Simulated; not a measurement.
# AsSrF6, r2SCAN: a self-consistent calculation at fixed positions

Program: an electronic-structure code (development build), plane waves with its own PAW datasets. The cell is a known structure type with other elements put in, then strained and with its atoms displaced. It was generated, and needn't be a real material.

## Input

Lengths are in Å, energies in eV and positions fractional. Keys for the starting density, mixing and convergence are left out.

```yaml
crystal:
  lattice:
    - [-0.014326, 4.112251, 4.037842]
    - [4.163585, -0.037633, 4.061149]
    - [4.176889, 4.148862, -0.050937]
  atoms:
    - { symbol: As, position: [0.990159, 0.006375, 0.989594] }
    - { symbol: Sr, position: [0.512785, 0.490158, 0.483135] }
    - { symbol: F, position: [0.754637, 0.220157, 0.239733] }
    - { symbol: F, position: [0.23725, 0.787166, 0.20552] }
    - { symbol: F, position: [0.225977, 0.77952, 0.7716] }
    - { symbol: F, position: [0.776608, 0.234049, 0.749597] }
    - { symbol: F, position: [0.238225, 0.231395, 0.749709] }
    - { symbol: F, position: [0.7527, 0.758554, 0.243376] }
kpoints:
  mp_grid: { grid: [4, 4, 4], shift: [0.0, 0.0, 0.5] }
magnetization:
  spin_polarized: false
scf:
  occupations: { method: fermi_dirac, width: 0.0133 }
  lower_state_search: "off"
hamiltonian:
  pseudopotentials: { kind: paw }
  xc: r2scan
basis:
  ecutwfc: 500
```

## Result

- Free energy: -13282.1945 eV per cell, -1660.2743 eV per atom (its zero depends on the PAW datasets)
- Energy extrapolated to zero smearing: -13282.1939 eV per cell
- Valence electrons: 67
- k-points at the start of the run: 32
- Spin: not polarised

Electrons near each atom are the smooth valence density's integral over a sphere (radii in Å: As 1.40, Sr 1.40, F 0.96). The spheres may overlap, only waves up to 11 Å⁻¹ are summed, and the values aren't ionic charges.

| Atom | Electrons |
|---|---|
| As 1 | 14.81 |
| Sr 2 | 8.41 |
| F 3 | 6.76 |
| F 4 | 6.74 |
| F 5 | 6.75 |
| F 6 | 6.76 |
| F 7 | 6.76 |
| F 8 | 6.76 |

Long-wave Fourier components of the smooth valence density, as its integral over the cell times exp(-iG·r), in electrons:

| h k l | d, Å | Re | Im |
|---|---|---|---|
| 0 0 1 | 4.812 | 8.43 | 0.22 |
| 0 1 0 | 4.791 | 10.8 | -0.99 |
| 1 0 0 | 4.755 | 8.42 | 1.30 |
| 1 1 1 | 4.732 | 10.2 | 0.63 |
| 0 1 1 | 4.177 | 30.6 | 3.34 |
| 1 0 1 | 4.149 | 30.5 | 1.37 |
| 1 1 0 | 4.074 | 29.9 | -1.20 |
| 1 -1 0 | 2.944 | 4.12 | -0.57 |
| 1 1 2 | 2.943 | 3.96 | 1.74 |
| 0 1 -1 | 2.934 | 3.96 | 1.23 |
| 1 0 -1 | 2.927 | 3.27 | -3.95 |
| 1 2 1 | 2.907 | 4.21 | -0.73 |
| 2 1 1 | 2.881 | 3.44 | 1.35 |
| 0 1 2 | 2.520 | 1.95 | 0.24 |

This state isn't known to be the ground state.
